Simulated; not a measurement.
# PK4Be, PBE: a self-consistent calculation at fixed positions

Program: an electronic-structure code (development build), plane waves with its own PAW datasets. The cell is a crystal's, with a point defect. It was generated, and needn't be a real material.

## Input

Lengths are in Å, energies in eV and positions fractional. Keys for the starting density, mixing and convergence are left out.

```yaml
crystal:
  lattice:
    - [5.745105, -0.010733, 0.026478]
    - [-2.881848, 4.972172, -0.046122]
    - [0.045892, -3.368123, 8.549822]
  atoms:
    - { symbol: P, position: [0.070642, 0.149105, 0.238559] }
    - { symbol: K, position: [0.380611, 0.752055, 0.131582] }
    - { symbol: K, position: [0.624481, 0.248703, 0.870537] }
    - { symbol: K, position: [0.21178, 0.422227, 0.62637] }
    - { symbol: K, position: [0.784857, 0.580623, 0.370852] }
    - { symbol: Be, position: [0.00882, 0.999107, 0.998983] }
kpoints:
  mp_grid: { grid: [4, 4, 2], shift: [0.0, 0.5, 0.5] }
magnetization:
  spin_polarized: false
scf:
  occupations: { method: gaussian, width: 0.029 }
  lower_state_search: "off"
hamiltonian:
  pseudopotentials: { kind: paw }
  xc: pbe
basis:
  ecutwfc: 420
```

## Result

- Free energy: -6999.2266 eV per cell, -1166.5378 eV per atom (its zero depends on the PAW datasets)
- Energy extrapolated to zero smearing: -6999.2259 eV per cell
- Valence electrons: 43
- k-points at the start of the run: 16
- Spin: not polarised

Electrons near each atom are the smooth valence density's integral over a sphere (radii in Å: P 1.39, K 1.40, Be 1.31). The spheres may overlap, only waves up to 11 Å⁻¹ are summed, and the values aren't ionic charges.

| Atom | Electrons |
|---|---|
| P 1 | 4.36 |
| K 2 | 7.84 |
| K 3 | 7.83 |
| K 4 | 7.82 |
| K 5 | 7.82 |
| Be 6 | 1.61 |

Long-wave Fourier components of the smooth valence density, as its integral over the cell times exp(-iG·r), in electrons:

| h k l | d, Å | Re | Im |
|---|---|---|---|
| 0 0 1 | 8.527 | 1.94 | -4.72 |
| 0 1 -1 | 4.888 | -1.79 | 1.83 |
| 1 -1 0 | 4.876 | -1.43 | 1.84 |
| 1 0 0 | 4.875 | -2.12 | -1.45 |
| 1 -1 1 | 4.665 | -8.00 | -3.30 |
| 1 0 -1 | 4.627 | -8.26 | 2.84 |
| 0 1 0 | 4.609 | -8.20 | -2.58 |
| 0 0 2 | 4.263 | -3.64 | -0.29 |
| 0 1 -2 | 3.948 | -6.51 | 2.19 |
| 1 0 1 | 3.925 | -5.74 | -2.27 |
| 1 -1 -1 | 3.902 | -6.29 | 2.64 |
| 1 -1 2 | 3.595 | 18.5 | -1.28 |
| 1 0 -2 | 3.561 | 18.3 | 1.14 |
| 0 1 1 | 3.540 | 18.2 | -1.54 |

This state isn't known to be the ground state.
